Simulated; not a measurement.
# Sn4Hf4Pd4, PBE: a self-consistent calculation at fixed positions

Program: an electronic-structure code (development build), plane waves with its own PAW datasets. The cell is strained, with displaced atoms. It was generated, and needn't be a real material.

## Input

Lengths are in Å, energies in eV and positions fractional. Keys for the starting density, mixing and convergence are left out.

```yaml
crystal:
  lattice:
    - [-3.123346, 6.272179, 3.148643]
    - [3.126732, -3.128384, 6.285261]
    - [3.1429, 3.145604, 0.000526]
  atoms:
    - { symbol: Sn, position: [0.243405, 0.394151, 0.865769] }
    - { symbol: Sn, position: [0.25615, 0.872844, 0.375731] }
    - { symbol: Sn, position: [0.739987, 0.110175, 0.659608] }
    - { symbol: Sn, position: [0.755578, 0.618996, 0.126698] }
    - { symbol: Hf, position: [0.998224, 0.009565, 0.990652] }
    - { symbol: Hf, position: [0.993413, 0.499498, 0.515425] }
    - { symbol: Hf, position: [0.505537, 0.753098, 0.747951] }
    - { symbol: Hf, position: [0.491669, 0.248652, 0.238995] }
    - { symbol: Pd, position: [0.125492, 0.188155, 0.424176], spin: 1.0 }
    - { symbol: Pd, position: [0.1274, 0.680115, 0.964365], spin: 1.0 }
    - { symbol: Pd, position: [0.617353, 0.928195, 0.201125], spin: 1.0 }
    - { symbol: Pd, position: [0.645223, 0.453977, 0.672804], spin: 1.0 }
kpoints:
  mp_grid: { grid: [3, 3, 4], shift: [0.5, 0.0, 0.0] }
magnetization:
  spin_polarized: true
scf:
  occupations: { method: fermi_dirac }
hamiltonian:
  pseudopotentials: { kind: paw }
  xc: pbe
basis:
  ecutwfc: 420
```

## Result

- Free energy: -114881.0146 eV per cell, -9573.4179 eV per atom (its zero depends on the PAW datasets)
- Energy extrapolated to zero smearing: -114881.0039 eV per cell
- Valence electrons: 232
- k-points at the start of the run: 19
- Spin: collinear, with every site's spin moment under 0.01 μB

Electrons near each atom are the smooth valence density's integral over a sphere (radii in Å: Sn 1.40, Hf 1.40, Pd 1.40). The spheres may overlap, only waves up to 11 Å⁻¹ are summed, and the values aren't ionic charges.

| Atom | Electrons |
|---|---|
| Sn 1 | 12.51 |
| Sn 2 | 12.48 |
| Sn 3 | 12.49 |
| Sn 4 | 12.53 |
| Hf 5 | 23.91 |
| Hf 6 | 24.05 |
| Hf 7 | 24.03 |
| Hf 8 | 23.88 |
| Pd 9 | 17.65 |
| Pd 10 | 17.72 |
| Pd 11 | 17.73 |
| Pd 12 | 17.69 |

Long-wave Fourier components of the smooth valence density, as the integral over the cell of the density times exp(-iG·r), in electrons:

| h k l | d, Å | Re | Im |
|---|---|---|---|
| 0 1 0 | 7.574 | -1.81 | 2.46 |
| 1 0 0 | 7.244 | 0.54 | 1.42 |
| 1 -1 0 | 5.745 | -1.50 | 2.98 |
| 1 1 0 | 4.841 | -6.16 | -4.92 |
| 1 0 1 | 4.252 | -4.32 | 0.94 |
| 0 0 1 | 4.250 | 1.29 | 0.70 |
| 1 -1 1 | 3.789 | -5.73 | 0.65 |
| 0 1 1 | 3.787 | 0.54 | -3.40 |
| 0 2 0 | 3.787 | 5.91 | -3.82 |
| 1 1 1 | 3.631 | 41.7 | 54.9 |
| 0 1 -1 | 3.630 | 38.9 | 48.3 |
| 2 0 0 | 3.622 | 36.9 | -50.4 |
| 1 -2 0 | 3.618 | 41.1 | 57.0 |
| 2 -1 0 | 3.508 | 2.50 | 0.82 |

This state isn't known to be the ground state.
